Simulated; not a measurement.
# Li2OsAu, r2SCAN0: a self-consistent calculation at fixed positions

Program: an electronic-structure code (development build), plane waves with its own PAW datasets. The cell is a known structure type with other elements put in, then strained and with its atoms displaced. It was generated, and needn't be a real material.

## Input

Lengths are in Å, energies in eV and positions fractional. Keys for the starting density, mixing and convergence are left out.

```yaml
crystal:
  lattice:
    - [0.052669, 2.928589, 2.827657]
    - [2.94161, -0.016265, 2.896592]
    - [2.973267, 3.029179, -0.047922]
  atoms:
    - { symbol: Li, position: [0.238899, 0.161144, 0.368389] }
    - { symbol: Li, position: [0.546629, 0.49529, 0.448158] }
    - { symbol: Os, position: [0.995801, 0.954388, 0.075631] }
    - { symbol: Au, position: [0.779994, 0.721085, 0.734205] }
kpoints:
  mp_grid: { grid: [3, 3, 3], shift: [0, 0, 0] }
magnetization:
  spin_polarized: false
scf:
  occupations: { method: gaussian, width: 0.0778 }
hamiltonian:
  pseudopotentials: { kind: paw }
  xc: r2scan0
basis:
  ecutwfc: 500
```

## Result

The hybrid ran on the mesh above. Its free energy and density were then corrected to a 5×5×5 mesh, by adding the change that an r2SCAN run showed between the two meshes.

- Free energy: -24961.1474 eV per cell, -6240.2868 eV per atom (its zero depends on the PAW datasets)
- Valence electrons: 41
- k-points at the start of the run: 14
- Spin: not polarised

Electrons near each atom are the smooth valence density's integral over a sphere (radii in Å: Li 1.40, Os 1.40, Au 1.40). The spheres may overlap, only waves up to 11 Å⁻¹ are summed, and the values aren't ionic charges.

| Atom | Electrons |
|---|---|
| Li 1 | 3.47 |
| Li 2 | 3.45 |
| Os 3 | 15.14 |
| Au 4 | 18.41 |

Long-wave Fourier components of the smooth valence density, as its integral over the cell times exp(-iG·r), in electrons:

| h k l | d, Å | Re | Im |
|---|---|---|---|
| 0 0 1 | 3.455 | 4.62 | 6.03 |
| 0 1 0 | 3.408 | 6.53 | 13.8 |
| 1 1 1 | 3.382 | 9.41 | -12.6 |
| 1 0 0 | 3.303 | 10.5 | 11.3 |
| 1 0 1 | 2.984 | -2.98 | -1.68 |
| 0 1 1 | 2.930 | -2.31 | -3.89 |
| 1 1 0 | 2.884 | -2.65 | 1.24 |
| 1 1 2 | 2.122 | 14.5 | -2.48 |
| 0 1 -1 | 2.117 | 13.6 | 5.58 |
| 1 2 1 | 2.064 | 15.3 | 3.44 |
| 1 -1 0 | 2.061 | 14.8 | -5.22 |
| 1 0 -1 | 2.047 | 13.9 | 0.70 |
| 2 1 1 | 2.034 | 15.2 | -1.80 |
| 1 0 2 | 1.825 | 2.78 | -9.70 |

This state isn't known to be the ground state.
